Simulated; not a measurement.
# S6PdTa2, a composed functional: a self-consistent calculation at fixed positions

Program: an electronic-structure code (development build), plane waves with its own PAW datasets. The cell matches entry 4344384 of the Crystallography Open Database, at 1.021 times its volume per atom.

## Input

Lengths are in Å, energies in eV and positions fractional. Keys for the starting density, mixing and convergence are left out.

```yaml
crystal:
  lattice:
    - [0.0, 3.294821, 0.0]
    - [5.934604, -1.64741, 0.0]
    - [-1.583588, 1.64741, -9.048824]
  atoms:
    - { symbol: S, position: [0.01129, 0.78154, 0.75896] }
    - { symbol: S, position: [0.98871, 0.21846, 0.24104] }
    - { symbol: Pd, position: [0.0, 0.0, 0.0] }
    - { symbol: S, position: [0.78096, 0.68914, 0.12722] }
    - { symbol: S, position: [0.21904, 0.31086, 0.87278] }
    - { symbol: Ta, position: [0.31514, 0.92395, 0.29367] }
    - { symbol: Ta, position: [0.68486, 0.07605, 0.70633] }
    - { symbol: S, position: [0.34127, 0.22245, 0.53991] }
    - { symbol: S, position: [0.65873, 0.77755, 0.46009] }
kpoints:
  mp_grid: { grid: [6, 3, 2], shift: [0.5, 0.0, 0.5] }
magnetization:
  spin_polarized: false
scf:
  occupations: { method: fermi_dirac }
  lower_state_search: "off"
hamiltonian:
  pseudopotentials: { kind: paw }
  xc: { exchange: r2scan, correlation: pbesol }
basis:
  ecutwfc: 500
```

## Result

- Free energy: -32367.6735 eV per cell, -3596.4082 eV per atom (its zero depends on the PAW datasets)
- Energy extrapolated to zero smearing: -32367.6717 eV per cell
- Valence electrons: 80
- k-points at the start of the run: 18
- Spin: not polarised

Electrons near each atom are the smooth valence density's integral over a sphere (radii in Å: S 1.32, Pd 1.40, Ta 1.40). The spheres may overlap, only waves up to 11 Å⁻¹ are summed, and the values aren't ionic charges.

| Atom | Electrons |
|---|---|
| S 1 | 5.45 |
| S 2 | 5.45 |
| Pd 3 | 17.49 |
| S 4 | 5.47 |
| S 5 | 5.47 |
| Ta 6 | 11.16 |
| Ta 7 | 11.16 |
| S 8 | 5.47 |
| S 9 | 5.47 |

Long-wave Fourier components of the smooth valence density, as its integral over the cell times exp(-iG·r), in electrons:

| h k l | d, Å | Re | Im |
|---|---|---|---|
| 0 0 1 | 9.049 | 8.23 | 0.00 |
| 0 1 0 | 5.846 | 34.3 | 0.00 |
| 0 1 -1 | 5.348 | -1.50 | 0.00 |
| 0 1 1 | 4.565 | 14.3 | 0.00 |
| 0 0 2 | 4.524 | -2.23 | 0.00 |
| 0 1 -2 | 3.920 | 2.31 | 0.00 |
| 0 1 2 | 3.312 | -0.09 | 0.00 |
| 1 0 0 | 3.149 | 10.2 | 0.00 |
| 1 -1 1 | 3.149 | 10.2 | 0.00 |
| 1 -1 0 | 3.099 | 11.0 | 0.00 |
| 1 0 1 | 3.099 | 11.0 | 0.00 |
| 0 0 3 | 3.016 | 12.6 | 0.00 |
| 0 2 -1 | 2.933 | 5.15 | 0.00 |
| 0 2 0 | 2.923 | 5.80 | 0.00 |

This state isn't known to be the ground state.
